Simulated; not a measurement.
# SmO6Ba2Re, r2SCAN: a self-consistent calculation at fixed positions

Program: an electronic-structure code (development build), plane waves with its own PAW datasets. The cell is strained, with displaced atoms. It was generated, and needn't be a real material.

## Input

Lengths are in Å, energies in eV and positions fractional. Keys for the starting density, mixing and convergence are left out.

```yaml
crystal:
  lattice:
    - [0.03811, 4.24611, 4.193465]
    - [4.292967, -0.002382, 4.233958]
    - [4.314121, 4.307756, -0.023535]
  atoms:
    - { symbol: Sm, position: [0.487467, 0.521097, 0.524376] }
    - { symbol: O, position: [0.758597, 0.2472, 0.283645] }
    - { symbol: O, position: [0.252957, 0.731336, 0.263515] }
    - { symbol: O, position: [0.196585, 0.768435, 0.797947] }
    - { symbol: O, position: [0.73084, 0.248621, 0.772536] }
    - { symbol: O, position: [0.224101, 0.238992, 0.771599] }
    - { symbol: O, position: [0.766503, 0.74367, 0.235377] }
    - { symbol: Ba, position: [0.23082, 0.269396, 0.271923] }
    - { symbol: Ba, position: [0.700421, 0.776565, 0.750428] }
    - { symbol: Re, position: [0.042105, 0.008738, 0.964198] }
kpoints:
  mp_grid: { grid: [4, 4, 4], shift: [0.5, 0.0, 0.0] }
magnetization:
  spin_polarized: false
scf:
  occupations: { method: fermi_dirac }
  lower_state_search: standard
hamiltonian:
  pseudopotentials: { kind: paw }
  xc: r2scan
basis:
  ecutwfc: 500
```

## Result

- Free energy: -34483.6803 eV per cell, -3448.3680 eV per atom (its zero depends on the PAW datasets)
- Energy extrapolated to zero smearing: -34483.5274 eV per cell
- Valence electrons: 87
- k-points at the start of the run: 32
- Spin: not polarised

Electrons near each atom are the smooth valence density's integral over a sphere (radii in Å: Sm 1.40, O 0.95, Ba 1.40, Re 1.40). The spheres may overlap, only waves up to 11 Å⁻¹ are summed, and the values aren't ionic charges.

| Atom | Electrons |
|---|---|
| Sm 1 | 14.18 |
| O 2 | 5.62 |
| O 3 | 5.67 |
| O 4 | 5.85 |
| O 5 | 5.68 |
| O 6 | 5.86 |
| O 7 | 5.67 |
| Ba 8 | 7.35 |
| Ba 9 | 7.35 |
| Re 10 | 14.35 |

Long-wave Fourier components of the smooth valence density, as its integral over the cell times exp(-iG·r), in electrons:

| h k l | d, Å | Re | Im |
|---|---|---|---|
| 0 0 1 | 4.963 | 0.25 | 4.01 |
| 0 1 0 | 4.931 | -0.09 | 0.90 |
| 1 1 1 | 4.926 | 0.83 | 1.60 |
| 1 0 0 | 4.868 | 0.47 | -3.61 |
| 0 1 1 | 4.284 | 21.6 | 4.01 |
| 1 0 1 | 4.277 | 21.5 | -3.38 |
| 1 1 0 | 4.225 | 21.0 | -3.43 |
| 1 1 2 | 3.048 | 14.8 | 2.65 |
| 0 1 -1 | 3.029 | 14.4 | -3.01 |
| 1 2 1 | 3.014 | 14.2 | -3.68 |
| 1 -1 0 | 3.006 | 14.0 | 0.78 |
| 1 0 -1 | 3.002 | 13.9 | -2.23 |
| 2 1 1 | 2.983 | 13.2 | -4.02 |
| 1 0 2 | 2.596 | 0.74 | 3.36 |

This state isn't known to be the ground state.
